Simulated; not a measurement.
# K2PtAs6, r2SCAN: a self-consistent calculation at fixed positions

Program: an electronic-structure code (development build), plane waves with its own PAW datasets. The cell is a known structure type with other elements put in, at an estimated volume. It was generated, and needn't be a real material.

## Input

Lengths are in Å, energies in eV and positions fractional. Keys for the starting density, mixing and convergence are left out.

```yaml
crystal:
  lattice:
    - [0.0, 4.57483, 4.57483]
    - [4.57483, 0.0, 4.57483]
    - [4.57483, 4.57483, 0.0]
  atoms:
    - { symbol: K, position: [0.25, 0.25, 0.25] }
    - { symbol: K, position: [0.75, 0.75, 0.75] }
    - { symbol: Pt, position: [0.0, 0.0, 0.0] }
    - { symbol: As, position: [0.76098, 0.23902, 0.23902] }
    - { symbol: As, position: [0.23902, 0.76098, 0.23902] }
    - { symbol: As, position: [0.23902, 0.76098, 0.76098] }
    - { symbol: As, position: [0.76098, 0.23902, 0.76098] }
    - { symbol: As, position: [0.23902, 0.23902, 0.76098] }
    - { symbol: As, position: [0.76098, 0.76098, 0.23902] }
kpoints:
  mp_grid: { grid: [4, 4, 4], shift: [0.0, 0.0, 0.0] }
magnetization:
  spin_polarized: false
scf:
  occupations: { method: methfessel_paxton, width: 0.0107 }
  lower_state_search: "off"
hamiltonian:
  pseudopotentials: { kind: paw }
  xc: r2scan
basis:
  ecutwfc: 500
```

## Result

- Free energy: -44802.5318 eV per cell, -4978.0591 eV per atom (its zero depends on the PAW datasets)
- Energy extrapolated to zero smearing: -44802.5316 eV per cell
- Valence electrons: 126
- k-points at the start of the run: 8
- Spin: not polarised

Electrons near each atom are the smooth valence density's integral over a sphere (radii in Å: K 1.40, Pt 1.40, As 1.40). The spheres may overlap, only waves up to 11 Å⁻¹ are summed, and the values aren't ionic charges.

| Atom | Electrons |
|---|---|
| K 1 | 7.97 |
| K 2 | 7.97 |
| Pt 3 | 18.56 |
| As 4 | 14.20 |
| As 5 | 14.20 |
| As 6 | 14.20 |
| As 7 | 14.20 |
| As 8 | 14.20 |
| As 9 | 14.20 |

Long-wave Fourier components of the smooth valence density, as its integral over the cell times exp(-iG·r), in electrons:

| h k l | d, Å | Re | Im |
|---|---|---|---|
| 0 0 1 | 5.283 | 20.3 | 0.00 |
| 0 1 0 | 5.283 | 20.3 | 0.00 |
| 1 0 0 | 5.283 | 20.3 | 0.00 |
| 1 1 1 | 5.283 | 20.3 | 0.00 |
| 0 1 1 | 4.575 | 25.7 | 0.00 |
| 1 0 1 | 4.575 | 25.7 | 0.00 |
| 1 1 0 | 4.575 | 25.7 | 0.00 |
| 0 1 -1 | 3.235 | 1.60 | 0.00 |
| 1 0 -1 | 3.235 | 1.60 | 0.00 |
| 1 1 2 | 3.235 | 1.60 | 0.00 |
| 1 2 1 | 3.235 | 1.60 | 0.00 |
| 1 -1 0 | 3.235 | 1.60 | 0.00 |
| 2 1 1 | 3.235 | 1.60 | 0.00 |
| 0 1 2 | 2.759 | 8.81 | 0.00 |

This state isn't known to be the ground state.
